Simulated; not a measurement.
# Cr8, PBE: a self-consistent calculation at fixed positions

Program: an electronic-structure code (development build), plane waves with its own PAW datasets. The cell is a slab in vacuum. It was generated, and needn't be a real material.

## Input

Lengths are in Å, energies in eV and positions fractional. Keys for the starting density, mixing and convergence are left out.

```yaml
crystal:
  lattice:
    - [2.791986, 0.0, 0.0]
    - [1.425812, 2.321662, 0.0]
    - [0.0, 0.0, 28.807034]
  atoms:
    - { symbol: Cr, position: [0.242637, 0.324222, 0.031929] }
    - { symbol: Cr, position: [0.458104, 0.253465, 0.197534] }
    - { symbol: Cr, position: [0.573052, 0.279491, 0.364257] }
    - { symbol: Cr, position: [0.426262, 0.560639, 0.521183] }
    - { symbol: Cr, position: [0.6925, 0.727681, 0.109089] }
    - { symbol: Cr, position: [0.690334, 0.696857, 0.270823] }
    - { symbol: Cr, position: [0.799448, 0.803752, 0.435439] }
    - { symbol: Cr, position: [0.828387, 0.823057, 0.599408] }
kpoints:
  mp_grid: { grid: [7, 8, 1], shift: [0.5, 0.0, 0.0] }
magnetization:
  spin_polarized: false
scf:
  occupations: { method: fermi_dirac }
  lower_state_search: "off"
hamiltonian:
  pseudopotentials: { kind: paw }
  xc: pbe
basis:
  ecutwfc: 420
```

## Result

- Free energy: -27013.5008 eV per cell, -3376.6876 eV per atom (its zero depends on the PAW datasets)
- Energy extrapolated to zero smearing: -27013.2107 eV per cell
- Valence electrons: 112
- k-points at the start of the run: 29
- Spin: not polarised

Electrons near each atom are the smooth valence density's integral over a sphere (radii in Å: Cr 1.40). The spheres may overlap, only waves up to 11 Å⁻¹ are summed, and the values aren't ionic charges.

| Atom | Electrons |
|---|---|
| Cr 1 | 13.18 |
| Cr 2 | 13.32 |
| Cr 3 | 13.36 |
| Cr 4 | 13.24 |
| Cr 5 | 13.25 |
| Cr 6 | 13.29 |
| Cr 7 | 13.41 |
| Cr 8 | 13.16 |

Long-wave Fourier components of the smooth valence density, as its integral over the cell times exp(-iG·r), in electrons:

| h k l | d, Å | Re | Im |
|---|---|---|---|
| 0 0 1 | 28.807 | -19.9 | -44.6 |
| 0 0 2 | 14.403 | 16.4 | -16.7 |
| 0 0 3 | 9.602 | -3.11 | -1.65 |
| 0 0 4 | 7.202 | -0.83 | -13.1 |
| 0 0 5 | 5.761 | 13.0 | -7.87 |
| 0 0 6 | 4.801 | -12.0 | -8.77 |
| 0 0 7 | 4.115 | 0.48 | -1.95 |
| 0 0 8 | 3.601 | 9.42 | -1.75 |
| 0 0 9 | 3.201 | -4.47 | -4.41 |
| 0 0 10 | 2.881 | 10.5 | -11.5 |
| 0 0 11 | 2.619 | 12.2 | -0.34 |
| 1 1 0 | 2.406 | -20.1 | 20.0 |
| 0 0 12 | 2.401 | -15.7 | -54.8 |
| 1 1 1 | 2.398 | -10.3 | -0.16 |

This state isn't known to be the ground state.
